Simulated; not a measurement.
# La8As8, r2SCAN: a self-consistent calculation at fixed positions

Program: an electronic-structure code (development build), plane waves with its own PAW datasets. The cell is a slab in vacuum. It was generated, and needn't be a real material.

## Input

Lengths are in Å, energies in eV and positions fractional. Keys for the starting density, mixing and convergence are left out.

```yaml
crystal:
  lattice:
    - [6.002882, 0.0, 0.0]
    - [-0.067515, -4.343986, 0.0]
    - [0.0, 0.0, 32.59945043]
  atoms:
    - { symbol: La, position: [0.273942, 0.269444, 0.26082683] }
    - { symbol: La, position: [0.784954, 0.739284, 0.33216263] }
    - { symbol: La, position: [0.257786, 0.254961, 0.39408242] }
    - { symbol: La, position: [0.802594, 0.786851, 0.47153367] }
    - { symbol: La, position: [0.310764, 0.186466, 0.53061768] }
    - { symbol: La, position: [0.796181, 0.689836, 0.59973223] }
    - { symbol: La, position: [0.291898, 0.272052, 0.66161208] }
    - { symbol: La, position: [0.812854, 0.723436, 0.73925941] }
    - { symbol: As, position: [0.724091, 0.264093, 0.26074059] }
    - { symbol: As, position: [0.274392, 0.759008, 0.32869687] }
    - { symbol: As, position: [0.75156, 0.21649, 0.39738387] }
    - { symbol: As, position: [0.281384, 0.780451, 0.46165653] }
    - { symbol: As, position: [0.737747, 0.255471, 0.52509679] }
    - { symbol: As, position: [0.285791, 0.742275, 0.59963238] }
    - { symbol: As, position: [0.781185, 0.23481, 0.66327507] }
    - { symbol: As, position: [0.318871, 0.706815, 0.73281717] }
kpoints:
  mp_grid: { grid: [3, 4, 1], shift: [0.0, 0.5, 0.0] }
magnetization:
  spin_polarized: false
scf:
  occupations: { method: fermi_dirac }
  lower_state_search: "off"
hamiltonian:
  pseudopotentials: { kind: paw }
  xc: r2scan
efield:
  axis: 3
  dipole_correction: true
basis:
  ecutwfc: 500
```

## Result

- Free energy: -89056.3786 eV per cell, -5566.0237 eV per atom (its zero depends on the PAW datasets)
- Energy extrapolated to zero smearing: -89056.3219 eV per cell
- Valence electrons: 208
- k-points at the start of the run: 6
- Spin: not polarised

Electrons near each atom are the smooth valence density's integral over a sphere (radii in Å: La 1.40, As 1.40). The spheres may overlap, only waves up to 11 Å⁻¹ are summed, and the values aren't ionic charges.

| Atom | Electrons |
|---|---|
| La 1 | 8.20 |
| La 2 | 8.16 |
| La 3 | 8.17 |
| La 4 | 8.25 |
| La 5 | 8.28 |
| La 6 | 8.18 |
| La 7 | 8.19 |
| La 8 | 8.11 |
| As 9 | 14.10 |
| As 10 | 14.26 |
| As 11 | 14.22 |
| As 12 | 14.25 |
| As 13 | 14.45 |
| As 14 | 14.31 |
| As 15 | 14.22 |
| As 16 | 14.06 |

Long-wave Fourier components of the smooth valence density, as its integral over the cell times exp(-iG·r), in electrons:

| h k l | d, Å | Re | Im |
|---|---|---|---|
| 0 0 1 | 32.599 | -122 | -2.29 |
| 0 0 2 | 16.300 | -13.7 | 0.07 |
| 0 0 3 | 10.867 | 36.6 | 1.83 |
| 0 0 4 | 8.150 | 14.9 | 0.85 |
| 0 0 5 | 6.520 | -19.7 | -3.58 |
| 1 0 0 | 6.002 | -11.1 | 0.87 |
| 1 0 1 | 5.903 | 10.4 | 0.17 |
| 1 0 -1 | 5.903 | 0.04 | -1.12 |
| 1 0 2 | 5.632 | 3.60 | 2.44 |
| 1 0 -2 | 5.632 | 0.44 | 0.16 |
| 0 0 6 | 5.433 | -11.3 | 2.71 |
| 1 0 3 | 5.254 | -4.64 | -6.60 |
| 1 0 -3 | 5.254 | 7.18 | -0.67 |
| 1 0 4 | 4.833 | -11.7 | 6.06 |

This state isn't known to be the ground state.
